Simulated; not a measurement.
# O6Sr6B2Sb2, a composed functional: a self-consistent calculation at fixed positions

Program: an electronic-structure code (development build), plane waves with its own PAW datasets. The cell is a known structure type with other elements put in, at an estimated volume. It was generated, and needn't be a real material.

## Input

Lengths are in Å, energies in eV and positions fractional. Keys for the starting density, mixing and convergence are left out.

```yaml
crystal:
  lattice:
    - [5.434646, 0.0, 0.0]
    - [-2.717323, 4.706544, 0.0]
    - [0.0, 0.0, 13.130368]
  atoms:
    - { symbol: O, position: [0.51558, 0.03116, 0.25] }
    - { symbol: O, position: [0.48442, 0.51558, 0.75] }
    - { symbol: O, position: [0.96884, 0.48442, 0.25] }
    - { symbol: O, position: [0.48442, 0.96884, 0.75] }
    - { symbol: O, position: [0.51558, 0.48442, 0.25] }
    - { symbol: O, position: [0.03116, 0.51558, 0.75] }
    - { symbol: Sr, position: [0.0, 0.0, 0.25] }
    - { symbol: Sr, position: [0.0, 0.0, 0.75] }
    - { symbol: Sr, position: [0.3333, 0.6667, 0.10001] }
    - { symbol: Sr, position: [0.6666, 0.3333, 0.60001] }
    - { symbol: Sr, position: [0.3333, 0.6667, 0.39999] }
    - { symbol: Sr, position: [0.6667, 0.3334, 0.89999] }
    - { symbol: B, position: [0.3333, 0.6667, 0.75] }
    - { symbol: B, position: [0.6666, 0.3333, 0.25] }
    - { symbol: Sb, position: [0.0, 0.0, 0.0] }
    - { symbol: Sb, position: [0.0, 0.0, 0.5] }
kpoints:
  mp_grid: { grid: [4, 4, 2], shift: [0.0, 0.0, 0.5] }
magnetization:
  spin_polarized: false
scf:
  occupations: { method: fermi_dirac }
  lower_state_search: "off"
hamiltonian:
  pseudopotentials: { kind: paw }
  xc: { exchange: slater, correlation: pbe }
basis:
  ecutwfc: 420
```

## Result

- Free energy: -36561.3352 eV per cell, -2285.0834 eV per atom (its zero depends on the PAW datasets)
- Energy extrapolated to zero smearing: -36561.3351 eV per cell
- Valence electrons: 132
- k-points at the start of the run: 16
- Spin: not polarised

Electrons near each atom are the smooth valence density's integral over a sphere (radii in Å: O 0.95, Sr 1.40, B 1.15, Sb 1.40). The spheres may overlap, only waves up to 11 Å⁻¹ are summed, and the values aren't ionic charges.

| Atom | Electrons |
|---|---|
| O 1 | 5.73 |
| O 2 | 5.73 |
| O 3 | 5.73 |
| O 4 | 5.73 |
| O 5 | 5.73 |
| O 6 | 5.73 |
| Sr 7 | 8.06 |
| Sr 8 | 8.06 |
| Sr 9 | 8.02 |
| Sr 10 | 8.02 |
| Sr 11 | 8.02 |
| Sr 12 | 8.02 |
| B 13 | 4.81 |
| B 14 | 4.81 |
| Sb 15 | 13.22 |
| Sb 16 | 13.21 |

Long-wave Fourier components of the smooth valence density, as its integral over the cell times exp(-iG·r), in electrons:

| h k l | d, Å | Re | Im |
|---|---|---|---|
| 0 0 2 | 6.565 | -18.9 | 0.00 |
| 0 1 0 | 4.707 | 11.1 | 0.00 |
| 1 0 0 | 4.707 | 11.1 | 0.00 |
| 1 -1 0 | 4.707 | 11.1 | 0.00 |
| 0 1 1 | 4.431 | 6.09 | 0.00 |
| 0 1 -1 | 4.431 | -6.09 | 0.00 |
| 1 0 1 | 4.431 | -6.09 | 0.00 |
| 1 0 -1 | 4.431 | 6.09 | 0.00 |
| 1 -1 1 | 4.431 | 6.09 | 0.00 |
| 1 -1 -1 | 4.431 | -6.09 | 0.00 |
| 0 1 2 | 3.825 | 17.8 | 0.00 |
| 0 1 -2 | 3.825 | 17.8 | 0.00 |
| 1 0 2 | 3.825 | 17.8 | 0.00 |
| 1 0 -2 | 3.825 | 17.8 | 0.00 |

This state isn't known to be the ground state.
